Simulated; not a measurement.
# Be2K2F8Pb, a composed functional: a self-consistent calculation at fixed positions

Program: an electronic-structure code (development build), plane waves with its own PAW datasets. The cell is disordered. It was generated, and needn't be a real material.

## Input

Lengths are in Å, energies in eV and positions fractional. Keys for the starting density, mixing and convergence are left out.

```yaml
crystal:
  lattice:
    - [4.898143, 0.141851, 0.839]
    - [0.064774, 5.807024, -0.283386]
    - [0.148705, 0.262734, 6.957097]
  atoms:
    - { symbol: Be, position: [0.929548, 0.727757, 0.735374] }
    - { symbol: Be, position: [0.390973, 0.932531, 0.427745] }
    - { symbol: K, position: [0.805909, 0.221724, 0.621798] }
    - { symbol: K, position: [0.993869, 0.015086, 0.09364] }
    - { symbol: F, position: [0.965002, 0.46711, 0.925846] }
    - { symbol: F, position: [0.895429, 0.783159, 0.447296] }
    - { symbol: Pb, position: [0.635461, 0.547457, 0.258798] }
    - { symbol: F, position: [0.266336, 0.308618, 0.812948] }
    - { symbol: F, position: [0.353621, 0.668408, 0.666651] }
    - { symbol: F, position: [0.552528, 0.59684, 0.846073] }
    - { symbol: F, position: [0.43331, 0.306614, 0.04975] }
    - { symbol: F, position: [0.152433, 0.575948, 0.48142] }
    - { symbol: F, position: [0.215943, 0.347191, 0.303371] }
kpoints:
  mp_grid: { grid: [4, 3, 3], shift: [0.0, 0.5, 0.5] }
magnetization:
  spin_polarized: false
scf:
  occupations: { method: fermi_dirac }
  lower_state_search: "off"
hamiltonian:
  pseudopotentials: { kind: paw }
  xc: { exchange: r2scan, correlation: pbe }
basis:
  ecutwfc: 500
```

## Result

- Free energy: -21654.9922 eV per cell, -1665.7686 eV per atom (its zero depends on the PAW datasets)
- Energy extrapolated to zero smearing: -21654.9070 eV per cell
- Valence electrons: 92
- k-points at the start of the run: 19
- Spin: not polarised

Electrons near each atom are the smooth valence density's integral over a sphere (radii in Å: Be 1.31, K 1.40, F 0.96, Pb 1.40). The spheres may overlap, only waves up to 11 Å⁻¹ are summed, and the values aren't ionic charges.

| Atom | Electrons |
|---|---|
| Be 1 | 1.24 |
| Be 2 | 1.14 |
| K 3 | 7.85 |
| K 4 | 7.83 |
| F 5 | 6.67 |
| F 6 | 6.75 |
| Pb 7 | 11.82 |
| F 8 | 6.64 |
| F 9 | 6.64 |
| F 10 | 6.63 |
| F 11 | 6.65 |
| F 12 | 6.74 |
| F 13 | 6.66 |

Long-wave Fourier components of the smooth valence density, as its integral over the cell times exp(-iG·r), in electrons:

| h k l | d, Å | Re | Im |
|---|---|---|---|
| 0 0 1 | 6.835 | -0.92 | -1.04 |
| 0 1 0 | 5.811 | -29.5 | -3.25 |
| 1 0 0 | 4.877 | 1.99 | -3.97 |
| 0 1 -1 | 4.465 | -0.61 | -11.9 |
| 0 1 1 | 4.390 | 0.46 | -14.8 |
| 1 0 1 | 4.386 | -1.04 | -2.75 |
| 1 1 0 | 3.800 | 3.86 | 4.41 |
| 1 -1 0 | 3.675 | 18.4 | 6.02 |
| 1 0 -1 | 3.654 | -10.3 | 1.91 |
| 1 1 1 | 3.534 | -0.68 | -4.32 |
| 1 -1 1 | 3.468 | 1.93 | -20.8 |
| 0 0 2 | 3.417 | -1.32 | 4.98 |
| 1 1 -1 | 3.142 | -4.36 | -11.8 |
| 1 0 2 | 3.090 | 18.5 | 2.77 |

This state isn't known to be the ground state.
